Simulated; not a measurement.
# Mg2RhCoLi4, PBE with spin-orbit coupling: a self-consistent calculation at fixed positions

Program: an electronic-structure code (development build), plane waves with its own PAW datasets. The cell is a crystal's, with a point defect. It was generated, and needn't be a real material.

## Input

Lengths are in Å, energies in eV and positions fractional. Keys for the starting density, mixing and convergence are left out.

```yaml
crystal:
  lattice:
    - [-3.009067, -0.07752, 3.152724]
    - [2.927561, 0.1389, 3.071218]
    - [0.21642, 6.670606, 0.06138]
  atoms:
    - { symbol: Mg, position: [0.008394, 0.004784, 0.014403] }
    - { symbol: Mg, position: [0.491901, 0.535107, 0.491773] }
    - { symbol: Rh, position: [0.004673, 0.965906, 0.494808] }
    - { symbol: Co, position: [0.50493, 0.501654, 0.995689] }
    - { symbol: Li, position: [0.006209, 0.512666, 0.251748] }
    - { symbol: Li, position: [0.497018, 0.988729, 0.750513] }
    - { symbol: Li, position: [0.986124, 0.499052, 0.735626] }
    - { symbol: Li, position: [0.507297, 0.002937, 0.251782] }
kpoints:
  mp_grid: { grid: [4, 4, 3], shift: [0.5, 0.0, 0.0] }
magnetization:
  noncollinear: true
  spin_orbit: true
scf:
  occupations: { method: fermi_dirac }
hamiltonian:
  pseudopotentials: { kind: paw_fr }
  xc: pbe
basis:
  ecutwfc: 420
```

## Result

- Free energy: -16196.7288 eV per cell, -2024.5911 eV per atom (its zero depends on the PAW datasets)
- Energy extrapolated to zero smearing: -16196.6229 eV per cell
- Valence electrons: 66
- k-points at the start of the run: 24
- Spin: spinor wavefunctions, with every site's spin moment under 0.01 μB

Electrons near each atom are the smooth valence density's integral over a sphere (radii in Å: Mg 1.40, Rh 1.40, Co 1.39, Li 1.40). The spheres may overlap, only waves up to 11 Å⁻¹ are summed, and the values aren't ionic charges.

| Atom | Electrons |
|---|---|
| Mg 1 | 8.93 |
| Mg 2 | 9.00 |
| Rh 3 | 16.11 |
| Co 4 | 16.23 |
| Li 5 | 2.96 |
| Li 6 | 2.89 |
| Li 7 | 2.93 |
| Li 8 | 2.96 |

Long-wave Fourier components of the smooth valence density, as its integral over the cell times exp(-iG·r), in electrons:

| h k l | d, Å | Re | Im |
|---|---|---|---|
| 0 0 1 | 6.657 | 0.15 | -1.39 |
| 1 0 0 | 4.351 | -1.02 | -0.63 |
| 0 1 0 | 4.232 | -1.19 | 4.88 |
| 1 0 -1 | 3.705 | -11.0 | 1.89 |
| 0 1 1 | 3.679 | -10.4 | -5.57 |
| 1 0 1 | 3.583 | -11.1 | -0.32 |
| 0 1 -1 | 3.473 | -10.3 | -3.28 |
| 0 0 2 | 3.329 | 31.6 | 0.66 |
| 1 1 0 | 3.111 | 30.3 | -0.29 |
| 1 -1 0 | 2.962 | 29.1 | -1.19 |
| 1 1 1 | 2.841 | 3.06 | -2.76 |
| 1 1 -1 | 2.796 | 1.86 | -0.79 |
| 1 -1 -1 | 2.779 | 2.76 | 1.15 |
| 0 1 2 | 2.701 | -2.68 | 1.68 |

A later search on this cell and these settings reached a state 20 meV per atom lower, so the state above isn't the ground state.
